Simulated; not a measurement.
# TbO2, r2SCAN +U with spin-orbit coupling: a self-consistent calculation at fixed positions

Program: an electronic-structure code (development build), plane waves with its own PAW datasets. The cell is a known structure type with other elements put in, at an estimated volume. It was generated, and needn't be a real material.

## Input

Lengths are in Å, energies in eV and positions fractional. Keys for the starting density, mixing and convergence are left out.

```yaml
crystal:
  lattice:
    - [0.0, 2.55487989, 2.55487989]
    - [2.55487989, 0.0, 2.55487989]
    - [2.55487989, 2.55487989, 0.0]
  atoms:
    - { symbol: Tb, position: [0.0, 0.0, 0.0] }
    - { symbol: O, position: [0.25, 0.25, 0.25] }
    - { symbol: O, position: [0.75, 0.75, 0.75] }
kpoints:
  mp_grid: { grid: [6, 6, 6], shift: [0.0, 0.0, 0.0] }
magnetization:
  noncollinear: true
  spin_orbit: true
scf:
  occupations: { method: fermi_dirac }
hamiltonian:
  pseudopotentials: { kind: paw_fr }
  xc: r2scan
  hubbard:
    projectors: all-electron-ortho-atomic
    sites: [{ species: Tb, l: f, u_eff: 4.41 }]
basis:
  ecutwfc: 500
```

## Result

- Free energy: -11071.2071 eV per cell, -3690.4024 eV per atom (its zero depends on the PAW datasets)
- Energy extrapolated to zero smearing: -11071.1472 eV per cell
- Valence electrons: 31
- k-points at the start of the run: 112 (the crystal's symmetry wasn't imposed)
- Spin: spinor wavefunctions, with every site's spin moment under 0.01 μB

Electrons near each atom are the smooth valence density's integral over a sphere (radii in Å: Tb 1.40, O 0.95). The spheres may overlap, only waves up to 11 Å⁻¹ are summed, and the values aren't ionic charges.

| Atom | Electrons |
|---|---|
| Tb 1 | 17.23 |
| O 2 | 5.76 |
| O 3 | 5.76 |

Eigenvalues of the Hubbard occupation matrices (spin and orbital together):

- Tb 1 4f: 0.01 0.01 0.02 0.02 0.04 0.04 0.95 0.95 0.99 0.99 0.99 0.99 1.00 1.00

Long-wave Fourier components of the smooth valence density, as its integral over the cell times exp(-iG·r), in electrons:

| h k l | d, Å | Re | Im |
|---|---|---|---|
| 0 0 1 | 2.950 | 11.4 | 0.00 |
| 0 1 0 | 2.950 | 11.4 | 0.00 |
| 1 0 0 | 2.950 | 11.4 | 0.00 |
| 1 1 1 | 2.950 | 11.4 | 0.00 |
| 0 1 1 | 2.555 | 2.01 | 0.00 |
| 1 0 1 | 2.555 | 2.01 | 0.00 |
| 1 1 0 | 2.555 | 1.98 | 0.00 |
| 0 1 -1 | 1.807 | 11.7 | 0.00 |
| 1 0 -1 | 1.807 | 11.7 | 0.00 |
| 1 1 2 | 1.807 | 11.7 | 0.00 |
| 1 2 1 | 1.807 | 11.7 | 0.00 |
| 1 -1 0 | 1.807 | 11.7 | 0.00 |
| 2 1 1 | 1.807 | 11.7 | 0.00 |
| 0 1 2 | 1.541 | 4.83 | 0.00 |

A later search on this cell and these settings reached a lower state, so the state above isn't the ground state. An open f shell has many self-consistent states, and a run often ends in a higher one.
